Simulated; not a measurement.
# Hg2Br2S2F, RPBE: a self-consistent calculation at fixed positions

Program: an electronic-structure code (development build), plane waves with its own PAW datasets. The cell is a crystal's, with a point defect. It was generated, and needn't be a real material.

## Input

Lengths are in Å, energies in eV and positions fractional. Keys for the starting density, mixing and convergence are left out.

```yaml
crystal:
  lattice:
    - [6.263924, 0.014747, -0.074189]
    - [0.010108, 4.198054, -0.032176]
    - [-0.307315, -0.066169, 8.632912]
  atoms:
    - { symbol: Hg, position: [0.026511, 0.262404, 0.19619] }
    - { symbol: Hg, position: [0.934993, 0.733361, 0.808473] }
    - { symbol: Br, position: [0.736081, 0.237251, 0.011752] }
    - { symbol: Br, position: [0.263408, 0.757328, 0.957282] }
    - { symbol: S, position: [0.346504, 0.273974, 0.372912] }
    - { symbol: S, position: [0.637558, 0.725526, 0.629945] }
    - { symbol: F, position: [0.756879, 0.763594, 0.325822] }
kpoints:
  mp_grid: { grid: [3, 4, 2], shift: [0.0, 0.5, 0.0] }
magnetization:
  spin_polarized: false
scf:
  occupations: { method: fermi_dirac }
  lower_state_search: "off"
hamiltonian:
  pseudopotentials: { kind: paw }
  xc: rpbe
basis:
  ecutwfc: 420
```

## Result

- Free energy: -35852.9976 eV per cell, -5121.8568 eV per atom (its zero depends on the PAW datasets)
- Energy extrapolated to zero smearing: -35852.8372 eV per cell
- Valence electrons: 73
- k-points at the start of the run: 12
- Spin: not polarised

Electrons near each atom are the smooth valence density's integral over a sphere (radii in Å: Hg 1.40, Br 1.40, S 1.32, F 0.96). The spheres may overlap, only waves up to 11 Å⁻¹ are summed, and the values aren't ionic charges.

| Atom | Electrons |
|---|---|
| Hg 1 | 18.56 |
| Hg 2 | 18.66 |
| Br 3 | 6.15 |
| Br 4 | 6.13 |
| S 5 | 4.89 |
| S 6 | 4.94 |
| F 7 | 6.51 |

Long-wave Fourier components of the smooth valence density, as its integral over the cell times exp(-iG·r), in electrons:

| h k l | d, Å | Re | Im |
|---|---|---|---|
| 0 0 1 | 8.628 | 14.5 | -5.09 |
| 1 0 0 | 6.257 | 26.8 | 10.5 |
| 1 0 -1 | 5.183 | 20.1 | 0.67 |
| 1 0 1 | 4.955 | 7.34 | -3.01 |
| 0 0 2 | 4.314 | -19.3 | 7.54 |
| 0 1 0 | 4.198 | -2.86 | 6.17 |
| 0 1 -1 | 3.797 | 28.3 | -1.66 |
| 0 1 1 | 3.752 | -28.0 | -3.23 |
| 1 0 -2 | 3.633 | -18.7 | -5.87 |
| 1 1 0 | 3.493 | -13.3 | -0.67 |
| 1 -1 0 | 3.479 | 9.60 | 1.17 |
| 1 0 2 | 3.476 | -23.0 | -4.97 |
| 1 1 -1 | 3.282 | 27.6 | -3.03 |
| 1 -1 -1 | 3.242 | -33.0 | 2.92 |

This state isn't known to be the ground state.
